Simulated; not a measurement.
# SeK2, PBE with spin-orbit coupling: a self-consistent calculation at fixed positions

Program: an electronic-structure code (development build), plane waves with its own PAW datasets. The cell is strained, with displaced atoms. It was generated, and needn't be a real material.

## Input

Lengths are in Å, energies in eV and positions fractional. Keys for the starting density, mixing and convergence are left out.

```yaml
crystal:
  lattice:
    - [0.001978, 3.859934, 3.897246]
    - [3.916195, -8.4e-05, 3.899308]
    - [3.925362, 3.871163, -0.009251]
  atoms:
    - { symbol: Se, position: [0.043893, 0.009482, 0.998858] }
    - { symbol: K, position: [0.260094, 0.234589, 0.245034] }
    - { symbol: K, position: [0.767269, 0.779963, 0.746277] }
kpoints:
  mp_grid: { grid: [4, 4, 4], shift: [0.5, 0.5, 0.5] }
magnetization:
  noncollinear: true
  spin_orbit: true
scf:
  occupations: { method: gaussian, width: 0.0475 }
hamiltonian:
  pseudopotentials: { kind: paw_fr }
  xc: pbe
basis:
  ecutwfc: 420
```

## Result

- Free energy: -8548.1087 eV per cell, -2849.3696 eV per atom (its zero depends on the PAW datasets)
- Energy extrapolated to zero smearing: -8548.1087 eV per cell
- Valence electrons: 34
- k-points at the start of the run: 32
- Spin: spinor wavefunctions, with every site's spin moment under 0.01 μB

Electrons near each atom are the smooth valence density's integral over a sphere (radii in Å: Se 1.40, K 1.40). The spheres may overlap, only waves up to 11 Å⁻¹ are summed, and the values aren't ionic charges.

| Atom | Electrons |
|---|---|
| Se 1 | 15.00 |
| K 2 | 7.83 |
| K 3 | 7.83 |

Long-wave Fourier components of the smooth valence density, as its integral over the cell times exp(-iG·r), in electrons:

| h k l | d, Å | Re | Im |
|---|---|---|---|
| 0 0 1 | 4.510 | 13.7 | 0.10 |
| 0 1 0 | 4.496 | 15.4 | -0.90 |
| 1 1 1 | 4.496 | 10.7 | -4.16 |
| 1 0 0 | 4.493 | 13.4 | -3.74 |
| 0 1 1 | 3.920 | 0.57 | -0.44 |
| 1 1 0 | 3.903 | 0.02 | -2.59 |
| 1 0 1 | 3.866 | 0.03 | -2.64 |
| 1 0 -1 | 2.768 | 19.1 | -3.92 |
| 1 2 1 | 2.763 | 18.3 | -5.21 |
| 1 1 2 | 2.756 | 18.8 | -3.94 |
| 0 1 -1 | 2.751 | 19.4 | -1.35 |
| 1 -1 0 | 2.748 | 19.2 | -2.56 |
| 2 1 1 | 2.743 | 17.3 | -7.50 |
| 0 1 2 | 2.363 | 7.79 | -0.42 |

This state isn't known to be the ground state.
